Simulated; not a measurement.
# PB, r2SCAN: a self-consistent calculation at fixed positions

Program: an electronic-structure code (development build), plane waves with its own PAW datasets. The system is an isolated atom, molecule or cluster in a periodic box.

## Input

Lengths are in Å, energies in eV and positions fractional. Keys for the starting density, mixing and convergence are left out.

```yaml
crystal:
  lattice:
    - [12.28141, 0.0, 0.0]
    - [0.0, 12.28141, 0.0]
    - [0.0, 0.0, 12.28141]
  atoms:
    - { symbol: P, position: [0.5, 0.5, 0.424448736], spin: 1.0 }
    - { symbol: B, position: [0.5, 0.5, 0.575551264], spin: 1.0 }
kpoints:
  mp_grid: { grid: [1, 1, 1], shift: [0.0, 0.0, 0.0] }
magnetization:
  spin_polarized: true
scf:
  occupations: { method: fermi_dirac }
hamiltonian:
  pseudopotentials: { kind: paw }
  xc: r2scan
basis:
  ecutwfc: 500
```

## Result

- Free energy: -909.7571 eV per cell, -454.8786 eV per atom (its zero depends on the PAW datasets)
- Energy extrapolated to zero smearing: -909.7523 eV per cell
- Valence electrons: 8
- k-points at the start of the run: 1 (the crystal's symmetry wasn't imposed)
- Spin: collinear
- Total spin moment of the cell: about 2.0 μB

Electrons near each atom are the smooth valence density's integral over a sphere (radii in Å: P 1.39, B 1.15). The spheres may overlap, only waves up to 11 Å⁻¹ are summed, and the values aren't ionic charges. The spin moments are the program's own, from other spheres that don't overlap.

| Atom | Electrons | Spin moment, μB |
|---|---|---|
| P 1 | 4.23 | 0.21 |
| B 2 | 2.30 | 0.45 |

Long-wave Fourier components of the smooth valence density, as its integral over the cell times exp(-iG·r), in electrons:

| h k l | d, Å | Re | Im |
|---|---|---|---|
| 0 0 1 | 12.281 | -6.71 | -0.89 |
| 0 1 0 | 12.281 | -7.51 | 0.00 |
| 1 0 0 | 12.281 | -7.51 | 0.00 |
| 0 1 1 | 8.684 | 6.30 | 0.82 |
| 0 1 -1 | 8.684 | 6.30 | -0.82 |
| 1 0 1 | 8.684 | 6.30 | 0.82 |
| 1 0 -1 | 8.684 | 6.30 | -0.82 |
| 1 1 0 | 8.684 | 7.13 | 0.00 |
| 1 -1 0 | 8.684 | 6.97 | 0.00 |
| 1 1 1 | 7.091 | -5.99 | -0.77 |
| 1 1 -1 | 7.091 | -5.99 | 0.77 |
| 1 -1 1 | 7.091 | -5.85 | -0.74 |
| 1 -1 -1 | 7.091 | -5.85 | 0.74 |
| 0 0 2 | 6.141 | 3.73 | 1.27 |

This state isn't known to be the ground state.
